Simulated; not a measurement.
# Rh3LuB, PBE: a self-consistent calculation at fixed positions

Program: an electronic-structure code (development build), plane waves with its own PAW datasets. The cell is disordered. It was generated, and needn't be a real material.

## Input

Lengths are in Å, energies in eV and positions fractional. Keys for the starting density, mixing and convergence are left out.

```yaml
crystal:
  lattice:
    - [4.223485, 0.82538, 0.48632]
    - [0.0428, 3.752018, 0.331854]
    - [0.448481, 0.531118, 5.154424]
  atoms:
    - { symbol: Rh, position: [0.890571, 0.751335, 0.180112] }
    - { symbol: Rh, position: [0.804725, 0.188434, 0.511604] }
    - { symbol: Rh, position: [0.337458, 0.117919, 0.23263] }
    - { symbol: Lu, position: [0.473231, 0.687644, 0.834968] }
    - { symbol: B, position: [0.022184, 0.368306, 0.890048] }
kpoints:
  mp_grid: { grid: [4, 5, 4], shift: [0.0, 0.5, 0.5] }
magnetization:
  spin_polarized: false
scf:
  occupations: { method: fermi_dirac }
  lower_state_search: "off"
hamiltonian:
  pseudopotentials: { kind: paw }
  xc: pbe
basis:
  ecutwfc: 420
```

## Result

- Free energy: -34095.9383 eV per cell, -6819.1877 eV per atom (its zero depends on the PAW datasets)
- Energy extrapolated to zero smearing: -34095.8638 eV per cell
- Valence electrons: 79
- k-points at the start of the run: 40
- Spin: not polarised

Electrons near each atom are the smooth valence density's integral over a sphere (radii in Å: Rh 1.40, Lu 1.40, B 1.15). The spheres may overlap, only waves up to 11 Å⁻¹ are summed, and the values aren't ionic charges.

| Atom | Electrons |
|---|---|
| Rh 1 | 16.51 |
| Rh 2 | 16.39 |
| Rh 3 | 16.41 |
| Lu 4 | 23.18 |
| B 5 | 2.57 |

Long-wave Fourier components of the smooth valence density, as its integral over the cell times exp(-iG·r), in electrons:

| h k l | d, Å | Re | Im |
|---|---|---|---|
| 0 0 1 | 5.021 | 6.03 | -6.18 |
| 1 0 0 | 4.163 | -10.1 | 5.91 |
| 0 1 0 | 3.640 | 5.29 | 8.92 |
| 1 0 1 | 3.537 | -10.3 | -27.7 |
| 0 1 1 | 3.185 | -17.5 | 7.44 |
| 1 1 0 | 3.018 | 1.77 | -9.56 |
| 1 0 -1 | 2.951 | -7.17 | 5.57 |
| 1 1 1 | 2.943 | 6.76 | 18.6 |
| 0 1 -1 | 2.755 | 2.83 | 32.6 |
| 1 -1 0 | 2.527 | 3.64 | 5.89 |
| 0 0 2 | 2.510 | -12.6 | 4.13 |
| 1 0 2 | 2.347 | 15.9 | -3.73 |
| 1 1 -1 | 2.335 | -22.2 | -23.8 |
| 1 -1 1 | 2.262 | -16.3 | -5.48 |

This state isn't known to be the ground state.
